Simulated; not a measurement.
# Fe, a composed functional: a self-consistent calculation at fixed positions

Program: an electronic-structure code (development build), plane waves with its own PAW datasets. The cell is a known structure type with other elements put in, at an estimated volume. It was generated, and needn't be a real material.

## Input

Lengths are in Å, energies in eV and positions fractional. Keys for the starting density, mixing and convergence are left out.

```yaml
crystal:
  lattice:
    - [0.0, 1.850518, 1.850518]
    - [1.850518, 0.0, 1.850518]
    - [1.850518, 1.850518, 0.0]
  atoms:
    - { symbol: Fe, position: [0.0, 0.0, 0.0], spin: 4.0 }
kpoints:
  mp_grid: { grid: [5, 5, 5], shift: [0, 0, 0] }
magnetization:
  spin_polarized: true
scf:
  occupations: { method: methfessel_paxton, width: 0.163 }
hamiltonian:
  pseudopotentials: { kind: paw }
  xc:
    exchange: pbe
    correlation: pbe
    exx: { coeff: 0.165, omega: 0.158 }
basis:
  ecutwfc: 420
```

## Result

The hybrid ran on the mesh above. Its free energy and density were then corrected to a 8×8×8 mesh, by adding the change that a PBE run showed between the two meshes.

- Free energy: -4479.4505 eV per cell, -4479.4505 eV per atom (its zero depends on the PAW datasets)
- Valence electrons: 16
- k-points at the start of the run: 10
- Spin: collinear
- Total spin moment of the cell: about 2.8 μB

Electrons near each atom are the smooth valence density's integral over a sphere (radii in Å: Fe 1.40). The spheres may overlap, only waves up to 11 Å⁻¹ are summed, and the values aren't ionic charges. The spin moments are the program's own, from other spheres that don't overlap.

| Atom | Electrons | Spin moment, μB |
|---|---|---|
| Fe 1 | 15.70 | 3.16 |

Long-wave Fourier components of the smooth valence density, as its integral over the cell times exp(-iG·r), in electrons:

| h k l | d, Å | Re | Im |
|---|---|---|---|
| 1 1 1 | 2.137 | 8.87 | 0.00 |
| 0 0 1 | 2.137 | 8.87 | 0.00 |
| 0 1 0 | 2.137 | 8.87 | 0.00 |
| 1 0 0 | 2.137 | 8.87 | 0.00 |
| 0 1 1 | 1.851 | 7.69 | 0.00 |
| 1 0 1 | 1.851 | 7.69 | 0.00 |
| 1 1 0 | 1.851 | 7.69 | 0.00 |
| 1 1 2 | 1.308 | 4.78 | 0.00 |
| 1 2 1 | 1.308 | 4.78 | 0.00 |
| 1 -1 0 | 1.308 | 4.78 | 0.00 |
| 2 1 1 | 1.308 | 4.78 | 0.00 |
| 0 1 -1 | 1.308 | 4.78 | 0.00 |
| 1 0 -1 | 1.308 | 4.78 | 0.00 |
| 1 2 2 | 1.116 | 3.34 | 0.00 |

This state isn't known to be the ground state.
